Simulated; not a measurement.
# NiBr2, r2SCAN: a self-consistent calculation at fixed positions

Program: an electronic-structure code (development build), plane waves with its own PAW datasets. The cell is a slab in vacuum. It was generated, and needn't be a real material.

## Input

Lengths are in Å, energies in eV and positions fractional. Keys for the starting density, mixing and convergence are left out.

```yaml
crystal:
  lattice:
    - [6.573218, 0.0, 0.0]
    - [-1.094679, 3.564098, 0.0]
    - [0.0, 0.0, 19.43709503]
  atoms:
    - { symbol: Ni, position: [0.086, 0.711864, 0.56269185] }
    - { symbol: Br, position: [0.222263, 0.687325, 0.43730815] }
    - { symbol: Br, position: [0.826979, 0.949793, 0.5156367] }
kpoints:
  mp_grid: { grid: [3, 5, 1], shift: [0.5, 0.5, 0.0] }
magnetization:
  spin_polarized: false
scf:
  occupations: { method: fermi_dirac }
  lower_state_search: "off"
hamiltonian:
  pseudopotentials: { kind: paw }
  xc: r2scan
efield:
  axis: 3
  dipole_correction: true
  amplitude: 0.102
basis:
  ecutwfc: 500
```

## Result

- Free energy: -11428.8967 eV per cell, -3809.6322 eV per atom (its zero depends on the PAW datasets)
- Energy extrapolated to zero smearing: -11428.7777 eV per cell
- Valence electrons: 32
- k-points at the start of the run: 8
- Spin: not polarised

Electrons near each atom are the smooth valence density's integral over a sphere (radii in Å: Ni 1.38, Br 1.40). The spheres may overlap, only waves up to 11 Å⁻¹ are summed, and the values aren't ionic charges.

| Atom | Electrons |
|---|---|
| Ni 1 | 17.03 |
| Br 2 | 5.90 |
| Br 3 | 5.99 |

Long-wave Fourier components of the smooth valence density, as the integral over the cell of the density times exp(-iG·r), in electrons:

| h k l | d, Å | Re | Im |
|---|---|---|---|
| 0 0 1 | 19.437 | -29.7 | 4.78 |
| 0 0 2 | 9.719 | 23.2 | -8.87 |
| 0 0 3 | 6.479 | -14.2 | 11.7 |
| 1 0 0 | 6.284 | 17.9 | -9.01 |
| 1 0 1 | 5.979 | -16.0 | 13.2 |
| 1 0 -1 | 5.979 | -17.1 | 2.67 |
| 1 0 2 | 5.277 | 11.7 | -14.6 |
| 1 0 -2 | 5.277 | 14.0 | 4.59 |
| 0 0 4 | 4.859 | 4.64 | -12.8 |
| 1 0 3 | 4.511 | -5.76 | 13.2 |
| 1 0 -3 | 4.511 | -9.27 | -11.3 |
| 0 0 5 | 3.887 | 3.72 | 12.0 |
| 1 0 4 | 3.844 | -0.48 | -9.71 |
| 1 0 -4 | 3.844 | 3.87 | 16.0 |

This state isn't known to be the ground state. Spin polarisation was switched off, and a magnetic state may lie much lower.
